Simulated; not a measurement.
# LaCuMo3, PBEsol: a self-consistent calculation at fixed positions

Program: an electronic-structure code (development build), plane waves with its own PAW datasets. The cell is a known structure type with other elements put in, then strained and with its atoms displaced. It was generated, and needn't be a real material.

## Input

Lengths are in Å, energies in eV and positions fractional. Keys for the starting density, mixing and convergence are left out.

```yaml
crystal:
  lattice:
    - [-0.005839, 4.293679, 0.000447]
    - [4.270431, -0.005839, -0.007989]
    - [2.142039, 2.143375, -5.250071]
  atoms:
    - { symbol: La, position: [0.145961, 0.089255, 0.752059] }
    - { symbol: Cu, position: [0.534485, 0.553102, 0.965439] }
    - { symbol: Mo, position: [0.935831, 0.38847, 0.214626] }
    - { symbol: Mo, position: [0.404922, 0.867177, 0.19527] }
    - { symbol: Mo, position: [0.829604, 0.770467, 0.515137] }
kpoints:
  mp_grid: { grid: [5, 5, 4], shift: [0.0, 0.5, 0.5] }
magnetization:
  spin_polarized: false
scf:
  occupations: { method: fermi_dirac }
  lower_state_search: "off"
hamiltonian:
  pseudopotentials: { kind: paw }
  xc: pbesol
basis:
  ecutwfc: 420
```

## Result

- Free energy: -27439.1667 eV per cell, -5487.8333 eV per atom (its zero depends on the PAW datasets)
- Energy extrapolated to zero smearing: -27439.0810 eV per cell
- Valence electrons: 72
- k-points at the start of the run: 50
- Spin: not polarised

Electrons near each atom are the smooth valence density's integral over a sphere (radii in Å: La 1.40, Cu 1.40, Mo 1.40). The spheres may overlap, only waves up to 11 Å⁻¹ are summed, and the values aren't ionic charges.

| Atom | Electrons |
|---|---|
| La 1 | 8.34 |
| Cu 2 | 19.34 |
| Mo 3 | 12.72 |
| Mo 4 | 12.85 |
| Mo 5 | 12.88 |

Long-wave Fourier components of the smooth valence density, as its integral over the cell times exp(-iG·r), in electrons:

| h k l | d, Å | Re | Im |
|---|---|---|---|
| 0 0 1 | 5.246 | 11.9 | -9.35 |
| 1 0 0 | 3.974 | -6.44 | 5.64 |
| 1 0 1 | 3.974 | -19.1 | -6.79 |
| 0 1 1 | 3.961 | -13.7 | -0.49 |
| 0 1 0 | 3.950 | -9.82 | 12.8 |
| 1 -1 0 | 3.032 | 10.6 | 1.58 |
| 1 1 1 | 3.024 | 8.45 | -9.36 |
| 1 0 -1 | 2.712 | -17.4 | -2.42 |
| 1 0 2 | 2.711 | -13.7 | 6.46 |
| 0 1 2 | 2.711 | -11.9 | 6.35 |
| 0 1 -1 | 2.701 | -13.9 | -2.42 |
| 1 -1 -1 | 2.628 | -0.75 | -13.6 |
| 0 0 2 | 2.623 | 4.70 | -2.27 |
| 1 1 2 | 2.623 | 5.49 | 18.4 |

This state isn't known to be the ground state.
